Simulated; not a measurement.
# Cr2Li2O4, a composed functional: a self-consistent calculation at fixed positions

Program: an electronic-structure code (development build), plane waves with its own PAW datasets. The cell is a known structure type with other elements put in, at an estimated volume. It was generated, and needn't be a real material.

## Input

Lengths are in Å, energies in eV and positions fractional. Keys for the starting density, mixing and convergence are left out.

```yaml
crystal:
  lattice:
    - [0.0, 4.837602, 0.0]
    - [-1.396496, 0.80627, 5.087078]
    - [1.396496, 0.80627, 5.087078]
  atoms:
    - { symbol: Cr, position: [0.25, 0.25, 0.25], spin: -3.0 }
    - { symbol: Cr, position: [0.75, 0.75, 0.75], spin: 3.0 }
    - { symbol: Li, position: [0.0, 0.0, 0.0], spin: 0.0 }
    - { symbol: Li, position: [0.5, 0.5, 0.5], spin: 0.0 }
    - { symbol: O, position: [0.3825, 0.8525, 0.8525], spin: 0.0 }
    - { symbol: O, position: [0.8825, 0.3525, 0.3525], spin: 0.0 }
    - { symbol: O, position: [0.1175, 0.6475, 0.6475], spin: 0.0 }
    - { symbol: O, position: [0.6175, 0.1475, 0.1475], spin: 0.0 }
kpoints:
  mp_grid: { grid: [4, 7, 7], shift: [0.5, 0.0, 0.0] }
magnetization:
  spin_polarized: true
scf:
  occupations: { method: fermi_dirac, width: 0.0193 }
hamiltonian:
  pseudopotentials: { kind: paw }
  xc: { exchange: r2scan, correlation: pbesol }
basis:
  ecutwfc: 500
```

## Result

- Free energy: -9472.6427 eV per cell, -1184.0803 eV per atom (its zero depends on the PAW datasets)
- Energy extrapolated to zero smearing: -9472.6427 eV per cell
- Valence electrons: 58
- k-points at the start of the run: 56
- Spin: collinear
- Total spin moment of the cell: about 0.0 μB

Electrons near each atom are the smooth valence density's integral over a sphere (radii in Å: Cr 1.40, Li 1.40, O 0.95). The spheres may overlap, only waves up to 11 Å⁻¹ are summed, and the values aren't ionic charges. The spin moments are the program's own, from other spheres that don't overlap.

| Atom | Electrons | Spin moment, μB |
|---|---|---|
| Cr 1 | 14.86 | -2.30 |
| Cr 2 | 14.86 | 2.30 |
| Li 3 | 3.02 | 0.00 |
| Li 4 | 3.02 | 0.00 |
| O 5 | 5.89 | -0.02 |
| O 6 | 5.89 | 0.02 |
| O 7 | 5.89 | -0.02 |
| O 8 | 5.89 | 0.02 |

Long-wave Fourier components of the smooth valence density, as its integral over the cell times exp(-iG·r), in electrons:

| h k l | d, Å | Re | Im |
|---|---|---|---|
| 0 1 1 | 5.087 | -25.0 | 0.00 |
| 0 2 2 | 2.543 | 6.31 | 0.00 |
| 1 1 0 | 2.389 | -11.1 | 0.00 |
| 1 0 1 | 2.389 | -11.1 | 0.00 |
| 2 0 0 | 2.389 | -11.1 | 0.00 |
| 1 -1 0 | 2.306 | 4.15 | 0.00 |
| 1 0 -1 | 2.306 | 4.15 | 0.00 |
| 2 1 1 | 2.306 | 4.17 | 0.00 |
| 1 2 1 | 2.043 | 28.4 | 0.00 |
| 1 1 2 | 2.043 | 28.4 | 0.00 |
| 2 -1 -1 | 2.043 | 28.4 | 0.00 |
| 2 2 2 | 1.896 | -4.53 | 0.00 |
| 1 -2 -1 | 1.896 | -4.50 | 0.00 |
| 1 -1 -2 | 1.896 | -4.50 | 0.00 |

This state isn't known to be the ground state.
